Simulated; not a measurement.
# IrCe2In8, PBE: a self-consistent calculation at fixed positions

Program: an electronic-structure code (development build), plane waves with its own PAW datasets. The cell is strained, with displaced atoms. It was generated, and needn't be a real material.

## Input

Lengths are in Å, energies in eV and positions fractional. Keys for the starting density, mixing and convergence are left out.

```yaml
crystal:
  lattice:
    - [4.691488, 0.073352, 0.005723]
    - [0.073352, 4.671689, -0.038168]
    - [0.014942, -0.099649, 12.039341]
  atoms:
    - { symbol: Ir, position: [0.017662, 0.99929, 0.501238] }
    - { symbol: Ce, position: [0.993291, 0.008551, 0.810692] }
    - { symbol: Ce, position: [0.992805, 0.99207, 0.195598] }
    - { symbol: In, position: [0.505326, 0.992649, 0.999813] }
    - { symbol: In, position: [0.005897, 0.494969, 0.003147] }
    - { symbol: In, position: [0.004585, 0.499387, 0.617818] }
    - { symbol: In, position: [0.498157, 0.004226, 0.61862] }
    - { symbol: In, position: [0.002985, 0.499212, 0.378148] }
    - { symbol: In, position: [0.499281, 0.998912, 0.375782] }
    - { symbol: In, position: [0.494433, 0.482877, 0.804846] }
    - { symbol: In, position: [0.490574, 0.499279, 0.193957] }
kpoints:
  mp_grid: { grid: [4, 4, 2], shift: [0.0, 0.5, 0.0] }
magnetization:
  spin_polarized: false
scf:
  occupations: { method: fermi_dirac }
  lower_state_search: "off"
hamiltonian:
  pseudopotentials: { kind: paw }
  xc: pbe
basis:
  ecutwfc: 420
```

## Result

- Free energy: -69873.5655 eV per cell, -6352.1423 eV per atom (its zero depends on the PAW datasets)
- Energy extrapolated to zero smearing: -69873.3359 eV per cell
- Valence electrons: 145
- k-points at the start of the run: 16
- Spin: not polarised

Electrons near each atom are the smooth valence density's integral over a sphere (radii in Å: Ir 1.40, Ce 1.40, In 1.40). The spheres may overlap, only waves up to 11 Å⁻¹ are summed, and the values aren't ionic charges.

| Atom | Electrons |
|---|---|
| Ir 1 | 16.03 |
| Ce 2 | 9.38 |
| Ce 3 | 9.40 |
| In 4 | 11.48 |
| In 5 | 11.49 |
| In 6 | 11.57 |
| In 7 | 11.57 |
| In 8 | 11.58 |
| In 9 | 11.57 |
| In 10 | 11.49 |
| In 11 | 11.50 |

Long-wave Fourier components of the smooth valence density, as its integral over the cell times exp(-iG·r), in electrons:

| h k l | d, Å | Re | Im |
|---|---|---|---|
| 0 0 1 | 12.038 | -11.2 | -0.78 |
| 0 0 2 | 6.019 | 8.58 | -0.15 |
| 1 0 0 | 4.690 | 9.03 | -2.45 |
| 0 1 0 | 4.670 | 9.08 | -1.24 |
| 0 1 -1 | 4.378 | -16.4 | -0.26 |
| 1 0 1 | 4.374 | -14.8 | 1.62 |
| 1 0 -1 | 4.366 | -14.6 | 1.99 |
| 0 1 1 | 4.329 | -12.6 | 0.04 |
| 0 0 3 | 4.013 | 2.09 | 1.41 |
| 0 1 -2 | 3.719 | 15.3 | 0.25 |
| 1 0 2 | 3.704 | 16.3 | -1.27 |
| 1 0 -2 | 3.694 | 17.0 | -1.08 |
| 0 1 2 | 3.660 | 16.7 | 1.60 |
| 1 1 0 | 3.362 | -11.6 | 1.27 |

This state isn't known to be the ground state.
